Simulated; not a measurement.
# Ba2Ti2Ga2F2, r2SCAN: a self-consistent calculation at fixed positions

Program: an electronic-structure code (development build), plane waves with its own PAW datasets. The cell is a known structure type with other elements put in, at an estimated volume. It was generated, and needn't be a real material.

## Input

Lengths are in Å, energies in eV and positions fractional. Keys for the starting density, mixing and convergence are left out.

```yaml
crystal:
  lattice:
    - [4.28537056, 0.0, 0.0]
    - [0.0, 4.28537056, 0.0]
    - [0.0, 0.0, 9.11502209]
  atoms:
    - { symbol: Ba, position: [0.25, 0.25, 0.35865] }
    - { symbol: Ba, position: [0.75, 0.75, 0.64135] }
    - { symbol: Ti, position: [0.25, 0.75, 0.0] }
    - { symbol: Ti, position: [0.75, 0.25, 0.0] }
    - { symbol: Ga, position: [0.25, 0.25, 0.81486] }
    - { symbol: Ga, position: [0.75, 0.75, 0.18514] }
    - { symbol: F, position: [0.25, 0.75, 0.5] }
    - { symbol: F, position: [0.75, 0.25, 0.5] }
kpoints:
  mp_grid: { grid: [4, 4, 2], shift: [0.0, 0.0, 0.5] }
magnetization:
  spin_polarized: true
scf:
  occupations: { method: fermi_dirac }
hamiltonian:
  pseudopotentials: { kind: paw }
  xc: r2scan
basis:
  ecutwfc: 500
```

## Result

- Free energy: -26144.1397 eV per cell, -3268.0175 eV per atom (its zero depends on the PAW datasets)
- Energy extrapolated to zero smearing: -26144.0769 eV per cell
- Valence electrons: 84
- k-points at the start of the run: 6
- Spin: collinear
- Total spin moment of the cell: about 1.3 μB

Electrons near each atom are the smooth valence density's integral over a sphere (radii in Å: Ba 1.40, Ti 1.40, Ga 1.40, F 0.96). The spheres may overlap, only waves up to 11 Å⁻¹ are summed, and the values aren't ionic charges. The spin moments are the program's own, from other spheres that don't overlap.

| Atom | Electrons | Spin moment, μB |
|---|---|---|
| Ba 1 | 7.45 | -0.01 |
| Ba 2 | 7.45 | -0.01 |
| Ti 3 | 10.68 | 0.68 |
| Ti 4 | 10.68 | 0.68 |
| Ga 5 | 12.15 | -0.13 |
| Ga 6 | 12.15 | -0.13 |
| F 7 | 6.78 | -0.01 |
| F 8 | 6.78 | -0.01 |

Long-wave Fourier components of the smooth valence density, as its integral over the cell times exp(-iG·r), in electrons:

| h k l | d, Å | Re | Im |
|---|---|---|---|
| 0 0 1 | 9.115 | 7.70 | 0.00 |
| 0 0 2 | 4.558 | 13.9 | 0.00 |
| 0 1 1 | 3.878 | 11.1 | 0.00 |
| 0 1 -1 | 3.878 | -11.1 | 0.00 |
| 1 0 1 | 3.878 | 11.1 | 0.00 |
| 1 0 -1 | 3.878 | -11.1 | 0.00 |
| 0 1 2 | 3.122 | 20.9 | 0.00 |
| 0 1 -2 | 3.122 | -20.9 | 0.00 |
| 1 0 2 | 3.122 | 20.9 | 0.00 |
| 1 0 -2 | 3.122 | -20.9 | 0.00 |
| 0 0 3 | 3.038 | -7.62 | 0.00 |
| 1 1 0 | 3.030 | 0.34 | 0.00 |
| 1 -1 0 | 3.030 | -0.34 | 0.00 |
| 1 1 1 | 2.876 | 0.03 | 0.00 |

This state isn't known to be the ground state.
